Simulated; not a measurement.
# Ir5Ga5, a composed functional: a self-consistent calculation at fixed positions

Program: an electronic-structure code (development build), plane waves with its own PAW datasets. The cell is a slab in vacuum. It was generated, and needn't be a real material.

## Input

Lengths are in Å, energies in eV and positions fractional. Keys for the starting density, mixing and convergence are left out.

```yaml
crystal:
  lattice:
    - [3.064029, 0.0, 0.0]
    - [0.053333, -2.911213, 0.0]
    - [0.0, 0.0, 27.45205]
  atoms:
    - { symbol: Ir, position: [0.599743, 0.449077, 0.0216] }
    - { symbol: Ir, position: [0.512871, 0.395156, 0.144656] }
    - { symbol: Ir, position: [0.528787, 0.607871, 0.244875] }
    - { symbol: Ir, position: [0.677995, 0.446632, 0.349831] }
    - { symbol: Ir, position: [0.612162, 0.552232, 0.46101] }
    - { symbol: Ga, position: [0.018442, 0.984606, 0.081775] }
    - { symbol: Ga, position: [0.003886, 0.872859, 0.18659] }
    - { symbol: Ga, position: [0.082569, 0.002438, 0.300416] }
    - { symbol: Ga, position: [0.101309, 0.024383, 0.402601] }
    - { symbol: Ga, position: [0.108888, 0.941999, 0.518987] }
kpoints:
  mp_grid: { grid: [6, 6, 1], shift: [0.5, 0.0, 0.0] }
magnetization:
  spin_polarized: false
scf:
  occupations: { method: cold, width: 0.0128 }
  lower_state_search: "off"
hamiltonian:
  pseudopotentials: { kind: paw }
  xc: { exchange: r2scan, correlation: pbe }
basis:
  ecutwfc: 500
```

## Result

- Free energy: -78680.7954 eV per cell, -7868.0795 eV per atom (its zero depends on the PAW datasets)
- Energy extrapolated to zero smearing: -78680.7954 eV per cell
- Valence electrons: 150
- k-points at the start of the run: 18
- Spin: not polarised

Electrons near each atom are the smooth valence density's integral over a sphere (radii in Å: Ir 1.40, Ga 1.40). The spheres may overlap, only waves up to 11 Å⁻¹ are summed, and the values aren't ionic charges.

| Atom | Electrons |
|---|---|
| Ir 1 | 15.77 |
| Ir 2 | 16.40 |
| Ir 3 | 16.37 |
| Ir 4 | 16.50 |
| Ir 5 | 16.16 |
| Ga 6 | 12.31 |
| Ga 7 | 13.25 |
| Ga 8 | 13.01 |
| Ga 9 | 12.68 |
| Ga 10 | 12.05 |

Long-wave Fourier components of the smooth valence density, as its integral over the cell times exp(-iG·r), in electrons:

| h k l | d, Å | Re | Im |
|---|---|---|---|
| 0 0 1 | 27.452 | -9.79 | -86.6 |
| 0 0 2 | 13.726 | 8.94 | -1.52 |
| 0 0 3 | 9.151 | -7.54 | -20.7 |
| 0 0 4 | 6.863 | 10.1 | -2.89 |
| 0 0 5 | 5.490 | -2.49 | -4.18 |
| 0 0 6 | 4.575 | 16.7 | -7.36 |
| 0 0 7 | 3.922 | -0.54 | -9.60 |
| 0 0 8 | 3.432 | 5.50 | -10.9 |
| 1 0 0 | 3.063 | 0.07 | 7.47 |
| 0 0 9 | 3.050 | -3.34 | -4.73 |
| 1 0 1 | 3.045 | -3.77 | 5.99 |
| 1 0 -1 | 3.045 | -13.5 | 4.57 |
| 1 0 2 | 2.990 | -3.41 | 2.97 |
| 1 0 -2 | 2.990 | 4.17 | 1.92 |

This state isn't known to be the ground state.
